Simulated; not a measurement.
# In12Ru4, a composed functional: a self-consistent calculation at fixed positions

Program: an electronic-structure code (development build), plane waves with its own PAW datasets. The cell is a known structure type with other elements put in, at an estimated volume. It was generated, and needn't be a real material.

## Input

Lengths are in Å, energies in eV and positions fractional. Keys for the starting density, mixing and convergence are left out.

```yaml
crystal:
  lattice:
    - [6.832361, 0.0, 0.0]
    - [0.0, 6.832361, 0.0]
    - [0.0, 0.0, 7.090188]
  atoms:
    - { symbol: In, position: [0.0, 0.5, 0.0] }
    - { symbol: In, position: [0.0, 0.5, 0.5] }
    - { symbol: In, position: [0.5, 0.0, 0.5] }
    - { symbol: In, position: [0.5, 0.0, 0.0] }
    - { symbol: Ru, position: [0.34999, 0.34999, 0.0] }
    - { symbol: Ru, position: [0.15001, 0.84999, 0.5] }
    - { symbol: Ru, position: [0.65001, 0.65001, 0.0] }
    - { symbol: Ru, position: [0.84999, 0.15001, 0.5] }
    - { symbol: In, position: [0.15459, 0.15459, 0.25514] }
    - { symbol: In, position: [0.34541, 0.65459, 0.75514] }
    - { symbol: In, position: [0.84541, 0.84541, 0.25514] }
    - { symbol: In, position: [0.65459, 0.34541, 0.75514] }
    - { symbol: In, position: [0.65459, 0.34541, 0.24486] }
    - { symbol: In, position: [0.84541, 0.84541, 0.74486] }
    - { symbol: In, position: [0.34541, 0.65459, 0.24486] }
    - { symbol: In, position: [0.15459, 0.15459, 0.74486] }
kpoints:
  mp_grid: { grid: [3, 3, 3], shift: [0.0, 0.0, 0.5] }
magnetization:
  spin_polarized: false
scf:
  occupations: { method: fermi_dirac }
  lower_state_search: "off"
hamiltonian:
  pseudopotentials: { kind: paw }
  xc: { exchange: { pbe: 0.42, rpbe: 0.58 }, correlation: pbe }
basis:
  ecutwfc: 420
```

## Result

- Free energy: -90764.9025 eV per cell, -5672.8064 eV per atom (its zero depends on the PAW datasets)
- Energy extrapolated to zero smearing: -90764.8484 eV per cell
- Valence electrons: 220
- k-points at the start of the run: 6
- Spin: not polarised

Electrons near each atom are the smooth valence density's integral over a sphere (radii in Å: In 1.40, Ru 1.40). The spheres may overlap, only waves up to 11 Å⁻¹ are summed, and the values aren't ionic charges.

| Atom | Electrons |
|---|---|
| In 1 | 11.64 |
| In 2 | 11.64 |
| In 3 | 11.64 |
| In 4 | 11.64 |
| Ru 5 | 15.43 |
| Ru 6 | 15.43 |
| Ru 7 | 15.43 |
| Ru 8 | 15.43 |
| In 9 | 11.63 |
| In 10 | 11.63 |
| In 11 | 11.63 |
| In 12 | 11.63 |
| In 13 | 11.63 |
| In 14 | 11.63 |
| In 15 | 11.63 |
| In 16 | 11.63 |

Long-wave Fourier components of the smooth valence density, as its integral over the cell times exp(-iG·r), in electrons:

| h k l | d, Å | Re | Im |
|---|---|---|---|
| 0 1 1 | 4.920 | -32.7 | 0.00 |
| 0 1 -1 | 4.920 | -32.7 | 0.00 |
| 1 0 1 | 4.920 | -32.7 | 0.00 |
| 1 0 -1 | 4.920 | -32.7 | 0.00 |
| 1 1 0 | 4.831 | 3.15 | 0.00 |
| 1 -1 0 | 4.831 | 3.15 | 0.00 |
| 1 1 1 | 3.993 | -30.0 | 0.00 |
| 1 1 -1 | 3.993 | -30.0 | 0.00 |
| 1 -1 1 | 3.993 | 30.0 | 0.00 |
| 1 -1 -1 | 3.993 | 30.0 | 0.00 |
| 0 0 2 | 3.545 | 9.97 | 0.00 |
| 0 2 0 | 3.416 | -4.52 | 0.00 |
| 2 0 0 | 3.416 | -4.52 | 0.00 |
| 1 2 0 | 3.055 | -16.9 | 0.00 |

This state isn't known to be the ground state.
